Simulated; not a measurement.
# Cr4InGd, RPBE: a self-consistent calculation at fixed positions

Program: an electronic-structure code (development build), plane waves with its own PAW datasets. The cell is a known structure type with other elements put in, at an estimated volume. It was generated, and needn't be a real material.

## Input

Lengths are in Å, energies in eV and positions fractional. Keys for the starting density, mixing and convergence are left out.

```yaml
crystal:
  lattice:
    - [0.0, 3.66573639, 3.66573639]
    - [3.66573639, 0.0, 3.66573639]
    - [3.66573639, 3.66573639, 0.0]
  atoms:
    - { symbol: Cr, position: [0.6254, 0.6254, 0.6254] }
    - { symbol: Cr, position: [0.1238, 0.6254, 0.6254] }
    - { symbol: Cr, position: [0.6254, 0.6254, 0.1238] }
    - { symbol: Cr, position: [0.6254, 0.1238, 0.6254] }
    - { symbol: In, position: [0.0, 0.0, 0.0] }
    - { symbol: Gd, position: [0.25, 0.25, 0.25] }
kpoints:
  mp_grid: { grid: [4, 4, 4], shift: [0.0, 0.0, 0.0] }
magnetization:
  spin_polarized: false
scf:
  occupations: { method: fermi_dirac }
  lower_state_search: "off"
hamiltonian:
  pseudopotentials: { kind: paw }
  xc: rpbe
basis:
  ecutwfc: 420
```

## Result

- Free energy: -28469.1990 eV per cell, -4744.8665 eV per atom (its zero depends on the PAW datasets)
- Energy extrapolated to zero smearing: -28468.6966 eV per cell
- Valence electrons: 87
- k-points at the start of the run: 8
- Spin: not polarised

Electrons near each atom are the smooth valence density's integral over a sphere (radii in Å: Cr 1.40, In 1.40, Gd 1.40). The spheres may overlap, only waves up to 11 Å⁻¹ are summed, and the values aren't ionic charges.

| Atom | Electrons |
|---|---|
| Cr 1 | 13.49 |
| Cr 2 | 13.49 |
| Cr 3 | 13.49 |
| Cr 4 | 13.49 |
| In 5 | 11.58 |
| Gd 6 | 16.06 |

Long-wave Fourier components of the smooth valence density, as its integral over the cell times exp(-iG·r), in electrons:

| h k l | d, Å | Re | Im |
|---|---|---|---|
| 0 0 1 | 4.233 | -6.21 | 2.69 |
| 0 1 0 | 4.233 | -6.21 | 2.69 |
| 1 0 0 | 4.233 | -6.21 | 2.69 |
| 1 1 1 | 4.233 | -6.21 | -2.69 |
| 0 1 1 | 3.666 | -3.63 | 0.00 |
| 1 0 1 | 3.666 | -3.63 | 0.00 |
| 1 1 0 | 3.666 | -3.63 | 0.00 |
| 0 1 -1 | 2.592 | 15.7 | 0.00 |
| 1 0 -1 | 2.592 | 15.7 | 0.00 |
| 1 1 2 | 2.592 | 15.7 | 0.00 |
| 1 2 1 | 2.592 | 15.7 | 0.00 |
| 1 -1 0 | 2.592 | 15.7 | 0.00 |
| 2 1 1 | 2.592 | 15.7 | 0.00 |
| 0 1 2 | 2.211 | 15.7 | 17.8 |

This state isn't known to be the ground state.
